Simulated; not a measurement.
# GaNi2Hf, PBEsol: a self-consistent calculation at fixed positions

Program: an electronic-structure code (development build), plane waves with its own PAW datasets. The cell is a slab in vacuum. It was generated, and needn't be a real material.

## Input

Lengths are in Å, energies in eV and positions fractional. Keys for the starting density, mixing and convergence are left out.

```yaml
crystal:
  lattice:
    - [6.214349, 0.0, 0.0]
    - [0.001541, 4.377221, 0.0]
    - [0.0, 0.0, 17.26682915]
  atoms:
    - { symbol: Ga, position: [0.235133, 0.200771, 0.50608201] }
    - { symbol: Ni, position: [0.500616, 0.801768, 0.498503] }
    - { symbol: Ni, position: [0.014216, 0.751038, 0.50772664] }
    - { symbol: Hf, position: [0.785849, 0.314596, 0.49227336] }
kpoints:
  mp_grid: { grid: [3, 4, 1], shift: [0.5, 0.5, 0.0] }
magnetization:
  spin_polarized: false
scf:
  occupations: { method: fermi_dirac, width: 0.0251 }
  lower_state_search: "off"
hamiltonian:
  pseudopotentials: { kind: paw }
  xc: pbesol
efield:
  axis: 3
  dipole_correction: true
  amplitude: -0.025
basis:
  ecutwfc: 420
```

## Result

- Free energy: -30945.5494 eV per cell, -7736.3874 eV per atom (its zero depends on the PAW datasets)
- Energy extrapolated to zero smearing: -30945.5398 eV per cell
- Valence electrons: 75
- k-points at the start of the run: 6
- Spin: not polarised

Electrons near each atom are the smooth valence density's integral over a sphere (radii in Å: Ga 1.40, Ni 1.38, Hf 1.40). The spheres may overlap, only waves up to 11 Å⁻¹ are summed, and the values aren't ionic charges.

| Atom | Electrons |
|---|---|
| Ga 1 | 11.91 |
| Ni 2 | 17.27 |
| Ni 3 | 17.47 |
| Hf 4 | 23.73 |

Long-wave Fourier components of the smooth valence density, as its integral over the cell times exp(-iG·r), in electrons:

| h k l | d, Å | Re | Im |
|---|---|---|---|
| 0 0 1 | 17.267 | -74.0 | -0.03 |
| 0 0 2 | 8.633 | 71.1 | 0.05 |
| 1 0 0 | 6.214 | 6.21 | 9.37 |
| 1 0 1 | 5.847 | -4.57 | -8.47 |
| 1 0 -1 | 5.847 | -7.64 | -10.0 |
| 0 0 3 | 5.756 | -66.9 | -0.05 |
| 1 0 2 | 5.044 | 2.83 | 7.39 |
| 1 0 -2 | 5.044 | 8.79 | 10.4 |
| 0 1 0 | 4.377 | 0.17 | 1.33 |
| 0 0 4 | 4.317 | 61.9 | 0.03 |
| 0 1 1 | 4.243 | -1.28 | -0.91 |
| 0 1 -1 | 4.243 | 0.92 | -1.81 |
| 1 0 3 | 4.223 | -1.11 | -6.18 |
| 1 0 -3 | 4.223 | -9.62 | -10.4 |

This state isn't known to be the ground state.
